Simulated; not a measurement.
# Ni2F4, a composed functional: a self-consistent calculation at fixed positions

Program: an electronic-structure code (development build), plane waves with its own PAW datasets. The cell is a known structure type with other elements put in, then strained and with its atoms displaced. It was generated, and needn't be a real material.

## Input

Lengths are in Å, energies in eV and positions fractional. Keys for the starting density, mixing and convergence are left out.

```yaml
crystal:
  lattice:
    - [4.685244, -0.017175, -0.007589]
    - [-0.017175, 4.674135, 0.012302]
    - [-0.00524, 0.008494, 3.243738]
  atoms:
    - { symbol: Ni, position: [0.988856, 0.979487, 0.9762], spin: 2.0 }
    - { symbol: Ni, position: [0.502998, 0.502775, 0.501966], spin: -2.0 }
    - { symbol: F, position: [0.312295, 0.320063, 0.008635] }
    - { symbol: F, position: [0.172538, 0.812333, 0.516814] }
    - { symbol: F, position: [0.686526, 0.697931, 0.989535] }
    - { symbol: F, position: [0.811124, 0.210911, 0.515008] }
kpoints:
  mp_grid: { grid: [4, 4, 6], shift: [0, 0, 0] }
magnetization:
  spin_polarized: true
scf:
  occupations: { method: fermi_dirac }
hamiltonian:
  pseudopotentials: { kind: paw }
  xc:
    exchange: pbe
    correlation: pbe
    exx: { coeff: 0.178, omega: 0.115 }
basis:
  ecutwfc: 420
```

## Result

- Free energy: -14911.0622 eV per cell, -2485.1770 eV per atom (its zero depends on the PAW datasets)
- Energy extrapolated to zero smearing: -14911.0622 eV per cell
- Valence electrons: 64
- k-points at the start of the run: 52
- Spin: collinear
- Total spin moment of the cell: about 0.0 μB

Electrons near each atom are the smooth valence density's integral over a sphere (radii in Å: Ni 1.38, F 0.96). The spheres may overlap, only waves up to 11 Å⁻¹ are summed, and the values aren't ionic charges. The spin moments are the program's own, from other spheres that don't overlap.

| Atom | Electrons | Spin moment, μB |
|---|---|---|
| Ni 1 | 17.45 | 1.71 |
| Ni 2 | 17.35 | -1.74 |
| F 3 | 6.74 | -0.04 |
| F 4 | 6.76 | 0.04 |
| F 5 | 6.78 | -0.02 |
| F 6 | 6.75 | 0.02 |

Long-wave Fourier components of the smooth valence density, as its integral over the cell times exp(-iG·r), in electrons:

| h k l | d, Å | Re | Im |
|---|---|---|---|
| 1 0 0 | 4.685 | 0.43 | 1.63 |
| 0 1 0 | 4.674 | -0.92 | 2.20 |
| 1 -1 0 | 3.321 | 31.0 | -1.20 |
| 1 1 0 | 3.297 | 30.7 | 2.45 |
| 0 0 1 | 3.244 | -0.12 | 3.46 |
| 0 1 1 | 2.671 | 17.2 | 3.91 |
| 1 0 -1 | 2.671 | 17.6 | -1.75 |
| 1 0 1 | 2.663 | 16.2 | 2.54 |
| 0 1 -1 | 2.658 | 18.9 | -0.21 |
| 2 0 0 | 2.343 | 10.9 | 0.53 |
| 0 2 0 | 2.337 | 9.10 | 4.45 |
| 1 -1 -1 | 2.328 | 15.5 | -0.54 |
| 1 1 1 | 2.314 | -15.9 | 5.99 |
| 1 -1 1 | 2.314 | 15.9 | 1.99 |

This state isn't known to be the ground state.
